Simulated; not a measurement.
# Nd2V2O8, PBE: a self-consistent calculation at fixed positions

Program: an electronic-structure code (development build), plane waves with its own PAW datasets. The cell is a known structure type with other elements put in, at an estimated volume. It was generated, and needn't be a real material.

## Input

Lengths are in Å, energies in eV and positions fractional. Keys for the starting density, mixing and convergence are left out.

```yaml
crystal:
  lattice:
    - [-0.404401, 0.0, 5.111652]
    - [5.449258, 0.0, 0.0]
    - [2.522429, 5.619418, 2.555826]
  atoms:
    - { symbol: Nd, position: [0.8795, 0.1295, 0.241] }
    - { symbol: Nd, position: [0.1205, 0.8705, 0.759] }
    - { symbol: V, position: [0.35512, 0.60512, 0.28976] }
    - { symbol: V, position: [0.64488, 0.39488, 0.71024] }
    - { symbol: O, position: [0.48529, 0.29239, 0.43382] }
    - { symbol: O, position: [0.08089, 0.77379, 0.43382] }
    - { symbol: O, position: [0.51471, 0.70761, 0.56618] }
    - { symbol: O, position: [0.91911, 0.22621, 0.56618] }
    - { symbol: O, position: [0.78553, 0.44563, 0.91294] }
    - { symbol: O, position: [0.30153, 0.14143, 0.91294] }
    - { symbol: O, position: [0.21447, 0.55437, 0.08706] }
    - { symbol: O, position: [0.69847, 0.85857, 0.08706] }
kpoints:
  mp_grid: { grid: [4, 4, 3], shift: [0.0, 0.0, 0.0] }
magnetization:
  spin_polarized: false
scf:
  occupations: { method: fermi_dirac }
  lower_state_search: "off"
hamiltonian:
  pseudopotentials: { kind: paw }
  xc: pbe
basis:
  ecutwfc: 420
```

## Result

- Free energy: -25036.7117 eV per cell, -2086.3926 eV per atom (its zero depends on the PAW datasets)
- Energy extrapolated to zero smearing: -25036.0800 eV per cell
- Valence electrons: 102
- k-points at the start of the run: 26
- Spin: not polarised

Electrons near each atom are the smooth valence density's integral over a sphere (radii in Å: Nd 1.40, V 1.40, O 0.95). The spheres may overlap, only waves up to 11 Å⁻¹ are summed, and the values aren't ionic charges.

| Atom | Electrons |
|---|---|
| Nd 1 | 11.47 |
| Nd 2 | 11.47 |
| V 3 | 13.05 |
| V 4 | 13.05 |
| O 5 | 5.64 |
| O 6 | 5.64 |
| O 7 | 5.64 |
| O 8 | 5.64 |
| O 9 | 5.65 |
| O 10 | 5.65 |
| O 11 | 5.65 |
| O 12 | 5.65 |

Long-wave Fourier components of the smooth valence density, as the integral over the cell of the density times exp(-iG·r), in electrons:

| h k l | d, Å | Re | Im |
|---|---|---|---|
| 0 0 1 | 5.619 | -5.56 | 0.00 |
| 0 1 0 | 4.891 | -7.48 | 0.00 |
| 0 1 1 | 4.891 | 7.48 | 0.00 |
| 1 0 0 | 4.653 | -0.90 | 0.00 |
| 1 0 1 | 4.653 | -0.90 | 0.00 |
| 1 -1 1 | 3.192 | 31.5 | 0.00 |
| 1 -1 -1 | 3.192 | -31.5 | 0.00 |
| 0 1 -1 | 3.084 | -3.24 | 0.00 |
| 0 1 2 | 3.084 | 3.24 | 0.00 |
| 1 1 0 | 3.022 | 28.7 | 0.00 |
| 1 1 2 | 3.022 | -28.7 | 0.00 |
| 1 0 2 | 3.022 | 8.91 | 0.00 |
| 1 0 -1 | 3.022 | 8.91 | 0.00 |
| 0 0 2 | 2.810 | -6.16 | 0.00 |

This state isn't known to be the ground state. Spin polarisation was switched off, and a magnetic state may lie much lower.
